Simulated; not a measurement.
# Yb4Sb, PBE: a self-consistent calculation at fixed positions

Program: an electronic-structure code (development build), plane waves with its own PAW datasets. The cell is a crystal's, with a point defect. It was generated, and needn't be a real material.

## Input

Lengths are in Å, energies in eV and positions fractional. Keys for the starting density, mixing and convergence are left out.

```yaml
crystal:
  lattice:
    - [5.771553, 3.323123, -0.011392]
    - [-1.931769, 3.336837, -0.037588]
    - [0.020624, -0.056436, 6.04529]
  atoms:
    - { symbol: Yb, position: [0.169774, 0.485888, 0.230073] }
    - { symbol: Yb, position: [0.651445, 0.985516, 0.253641] }
    - { symbol: Yb, position: [0.343553, 0.001792, 0.753454] }
    - { symbol: Yb, position: [0.8382, 0.501542, 0.75003] }
    - { symbol: Sb, position: [0.982703, 0.981304, 0.43757] }
kpoints:
  mp_grid: { grid: [3, 5, 3], shift: [0.0, 0.5, 0.5] }
magnetization:
  spin_polarized: false
scf:
  occupations: { method: fermi_dirac }
  lower_state_search: "off"
hamiltonian:
  pseudopotentials: { kind: paw }
  xc: pbe
basis:
  ecutwfc: 420
```

## Result

- Free energy: -61663.3147 eV per cell, -12332.6629 eV per atom (its zero depends on the PAW datasets)
- Energy extrapolated to zero smearing: -61663.1059 eV per cell
- Valence electrons: 111
- k-points at the start of the run: 23
- Spin: not polarised

Electrons near each atom are the smooth valence density's integral over a sphere (radii in Å: Yb 1.40, Sb 1.40). The spheres may overlap, only waves up to 11 Å⁻¹ are summed, and the values aren't ionic charges.

| Atom | Electrons |
|---|---|
| Yb 1 | 22.26 |
| Yb 2 | 22.19 |
| Yb 3 | 21.99 |
| Yb 4 | 22.08 |
| Sb 5 | 13.76 |

Long-wave Fourier components of the smooth valence density, as its integral over the cell times exp(-iG·r), in electrons:

| h k l | d, Å | Re | Im |
|---|---|---|---|
| 1 0 0 | 6.660 | 10.5 | 0.51 |
| 0 0 1 | 6.044 | -9.40 | -4.85 |
| 1 0 -1 | 4.484 | -8.54 | -1.05 |
| 1 0 1 | 4.468 | -10.5 | -7.10 |
| 0 1 0 | 3.855 | 10.6 | 1.28 |
| 1 -1 0 | 3.340 | -24.5 | 1.42 |
| 1 1 0 | 3.333 | -30.6 | 0.79 |
| 2 0 0 | 3.330 | -19.8 | 2.56 |
| 0 1 -1 | 3.280 | -11.5 | 2.54 |
| 0 1 1 | 3.222 | -10.3 | -5.03 |
| 0 0 2 | 3.022 | -59.1 | 3.79 |
| 1 -1 1 | 2.942 | 47.4 | -4.66 |
| 1 1 -1 | 2.942 | -62.5 | 0.81 |
| 2 0 -1 | 2.921 | 48.6 | 0.09 |

This state isn't known to be the ground state.
